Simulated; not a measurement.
# Li2K2Se2, PBE: a self-consistent calculation at fixed positions

Program: an electronic-structure code (development build), plane waves with its own PAW datasets. The cell is strained, with displaced atoms. It was generated, and needn't be a real material.

## Input

Lengths are in Å, energies in eV and positions fractional. Keys for the starting density, mixing and convergence are left out.

```yaml
crystal:
  lattice:
    - [4.596863, -0.030415, 0.00845]
    - [-0.030415, 4.561642, 0.024362]
    - [0.013546, 0.039053, 7.431358]
  atoms:
    - { symbol: Li, position: [0.765156, 0.237367, 0.981424] }
    - { symbol: Li, position: [0.230563, 0.75825, 0.028669] }
    - { symbol: K, position: [0.195403, 0.24553, 0.660697] }
    - { symbol: K, position: [0.801513, 0.765173, 0.357657] }
    - { symbol: Se, position: [0.260221, 0.203978, 0.182644] }
    - { symbol: Se, position: [0.824794, 0.736288, 0.828501] }
kpoints:
  mp_grid: { grid: [4, 4, 3], shift: [0.0, 0.0, 0.0] }
magnetization:
  spin_polarized: false
scf:
  occupations: { method: fermi_dirac }
  lower_state_search: "off"
hamiltonian:
  pseudopotentials: { kind: paw }
  xc: pbe
basis:
  ecutwfc: 420
```

## Result

- Free energy: -14429.8996 eV per cell, -2404.9833 eV per atom (its zero depends on the PAW datasets)
- Energy extrapolated to zero smearing: -14429.8996 eV per cell
- Valence electrons: 56
- k-points at the start of the run: 26
- Spin: not polarised

Electrons near each atom are the smooth valence density's integral over a sphere (radii in Å: Li 1.40, K 1.40, Se 1.40). The spheres may overlap, only waves up to 11 Å⁻¹ are summed, and the values aren't ionic charges.

| Atom | Electrons |
|---|---|
| Li 1 | 2.72 |
| Li 2 | 2.89 |
| K 3 | 7.87 |
| K 4 | 7.84 |
| Se 5 | 15.04 |
| Se 6 | 15.07 |

Long-wave Fourier components of the smooth valence density, as the integral over the cell of the density times exp(-iG·r), in electrons:

| h k l | d, Å | Re | Im |
|---|---|---|---|
| 0 0 1 | 7.431 | 9.50 | -0.11 |
| 1 0 0 | 4.596 | 10.2 | -1.42 |
| 0 1 0 | 4.561 | 3.84 | 0.51 |
| 1 0 1 | 3.916 | -12.3 | 5.68 |
| 0 1 1 | 3.906 | -11.0 | -4.19 |
| 1 0 -1 | 3.903 | 13.3 | -6.43 |
| 0 1 -1 | 3.869 | 12.5 | 5.01 |
| 0 0 2 | 3.716 | -15.2 | 1.27 |
| 1 -1 0 | 3.259 | 27.3 | -9.68 |
| 1 1 0 | 3.216 | -27.9 | 2.07 |
| 1 -1 -1 | 2.990 | -0.03 | -3.57 |
| 1 -1 1 | 2.979 | -1.35 | -5.20 |
| 1 1 1 | 2.963 | -2.73 | 0.99 |
| 1 1 -1 | 2.941 | 2.60 | 0.44 |

This state isn't known to be the ground state.
